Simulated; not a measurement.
# B2YOs3, PBE: a self-consistent calculation at fixed positions

Program: an electronic-structure code (development build), plane waves with its own PAW datasets. The cell is a known structure type with other elements put in, then strained and with its atoms displaced. It was generated, and needn't be a real material.

## Input

Lengths are in Å, energies in eV and positions fractional. Keys for the starting density, mixing and convergence are left out.

```yaml
crystal:
  lattice:
    - [2.685551, 4.653015, 0.001778]
    - [2.691021, -4.656177, 7.9e-05]
    - [0.019281, -0.000572, -3.062345]
  atoms:
    - { symbol: B, position: [0.300336, 0.686772, 0.982665] }
    - { symbol: B, position: [0.638102, 0.317444, 0.02352] }
    - { symbol: "Y", position: [0.934307, 0.938755, 0.93551] }
    - { symbol: Os, position: [0.534767, 0.038182, 0.510032] }
    - { symbol: Os, position: [0.977337, 0.549952, 0.487305] }
    - { symbol: Os, position: [0.535619, 0.52399, 0.461731] }
kpoints:
  mp_grid: { grid: [4, 4, 6], shift: [0.0, 0.5, 0.5] }
magnetization:
  spin_polarized: false
scf:
  occupations: { method: fermi_dirac }
  lower_state_search: "off"
hamiltonian:
  pseudopotentials: { kind: paw }
  xc: pbe
basis:
  ecutwfc: 420
```

## Result

- Free energy: -38312.4960 eV per cell, -6385.4160 eV per atom (its zero depends on the PAW datasets)
- Energy extrapolated to zero smearing: -38312.4313 eV per cell
- Valence electrons: 65
- k-points at the start of the run: 48
- Spin: not polarised

Electrons near each atom are the smooth valence density's integral over a sphere (radii in Å: B 1.15, Y 1.40, Os 1.40). The spheres may overlap, only waves up to 11 Å⁻¹ are summed, and the values aren't ionic charges.

| Atom | Electrons |
|---|---|
| B 1 | 3.15 |
| B 2 | 3.84 |
| Y 3 | 9.43 |
| Os 4 | 15.52 |
| Os 5 | 15.63 |
| Os 6 | 15.58 |

Long-wave Fourier components of the smooth valence density, as its integral over the cell times exp(-iG·r), in electrons:

| h k l | d, Å | Re | Im |
|---|---|---|---|
| 0 1 0 | 4.658 | -6.56 | 5.74 |
| 1 -1 0 | 4.655 | -5.97 | -7.05 |
| 1 0 0 | 4.653 | -6.92 | 10.1 |
| 0 0 1 | 3.062 | -19.7 | -0.29 |
| 1 -2 0 | 2.689 | -3.68 | 1.71 |
| 1 1 0 | 2.688 | -2.36 | 5.83 |
| 2 -1 0 | 2.686 | -0.34 | -0.79 |
| 0 1 1 | 2.565 | 9.55 | 4.30 |
| 1 0 1 | 2.564 | 9.63 | -0.63 |
| 1 -1 -1 | 2.559 | 10.4 | 3.93 |
| 1 -1 1 | 2.558 | 8.98 | 3.82 |
| 0 1 -1 | 2.553 | 10.2 | -4.63 |
| 1 0 -1 | 2.552 | 9.68 | -5.32 |
| 0 2 0 | 2.329 | 18.9 | -6.28 |

This state isn't known to be the ground state.
